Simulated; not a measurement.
# K2Ho2S4, PBE +U: a self-consistent calculation at fixed positions

Program: an electronic-structure code (development build), plane waves with its own PAW datasets. The cell matches entry 2020013 of the Crystallography Open Database, at 0.984 times its volume per atom.

## Input

Lengths are in Å, energies in eV and positions fractional. Keys for the starting density, mixing and convergence are left out.

```yaml
crystal:
  lattice:
    - [3.98786057, 2.30239326, 14.50553701]
    - [-1.99393029, 1.15119663, 7.2527685]
    - [0.0, -2.30239326, 7.2527685]
  atoms:
    - { symbol: K, position: [0.0, 0.0, 0.0] }
    - { symbol: K, position: [0.5, 0.0, 0.0] }
    - { symbol: Ho, position: [0.25, 0.5, 0.5], spin: 4.0 }
    - { symbol: Ho, position: [0.75, 0.5, 0.5], spin: -4.0 }
    - { symbol: S, position: [0.11715, 0.2343, 0.2343] }
    - { symbol: S, position: [0.61715, 0.2343, 0.2343] }
    - { symbol: S, position: [0.38285, 0.7657, 0.7657] }
    - { symbol: S, position: [0.88285, 0.7657, 0.7657] }
kpoints:
  mp_grid: { grid: [3, 5, 5], shift: [0.5, 0.0, 0.0] }
magnetization:
  spin_polarized: true
scf:
  occupations: { method: fermi_dirac }
hamiltonian:
  pseudopotentials: { kind: paw }
  xc: pbe
  hubbard:
    projectors: all-electron-ortho-atomic
    sites: [{ species: Ho, l: f, u_eff: 6.9 }]
total_charge: -1
basis:
  ecutwfc: 420
```

## Result

- Free energy: -29326.9956 eV per cell, -3665.8745 eV per atom (its zero depends on the PAW datasets)
- Energy extrapolated to zero smearing: -29326.9906 eV per cell
- Valence electrons: 85
- k-points at the start of the run: 38 (the crystal's symmetry wasn't imposed)
- Spin: collinear
- Total spin moment of the cell: about -1.0 μB

Electrons near each atom are the smooth valence density's integral over a sphere (radii in Å: K 1.40, Ho 1.40, S 1.32). The spheres may overlap, only waves up to 11 Å⁻¹ are summed, and the values aren't ionic charges. The spin moments are the program's own, from other spheres that don't overlap.

| Atom | Electrons | Spin moment, μB |
|---|---|---|
| K 1 | 7.90 | 0.00 |
| K 2 | 7.90 | 0.00 |
| Ho 3 | 19.18 | 3.03 |
| Ho 4 | 18.80 | -4.00 |
| S 5 | 5.46 | 0.00 |
| S 6 | 5.46 | 0.01 |
| S 7 | 5.46 | 0.00 |
| S 8 | 5.46 | 0.01 |

Long-wave Fourier components of the smooth valence density, as its integral over the cell times exp(-iG·r), in electrons:

| h k l | d, Å | Re | Im |
|---|---|---|---|
| 2 1 1 | 7.253 | -28.7 | 0.00 |
| 1 0 0 | 6.822 | 0.00 | -0.22 |
| 1 1 1 | 5.410 | 0.00 | -0.17 |
| 3 1 1 | 4.621 | 0.00 | 0.38 |
| 1 1 0 | 3.845 | 0.00 | 0.32 |
| 1 0 1 | 3.845 | 0.00 | 0.31 |
| 4 2 2 | 3.626 | 30.1 | 0.00 |
| 3 2 2 | 3.433 | 0.00 | 0.34 |
| 0 0 1 | 3.411 | -16.8 | 0.00 |
| 0 1 0 | 3.411 | -16.8 | 0.00 |
| 2 0 0 | 3.411 | -16.7 | 0.00 |
| 2 1 0 | 3.292 | 27.3 | 0.00 |
| 2 0 1 | 3.292 | 27.3 | 0.00 |
| 0 1 1 | 3.292 | 27.3 | 0.00 |

This state isn't known to be the ground state. An open f shell has many self-consistent states, and a run often ends in a higher one.
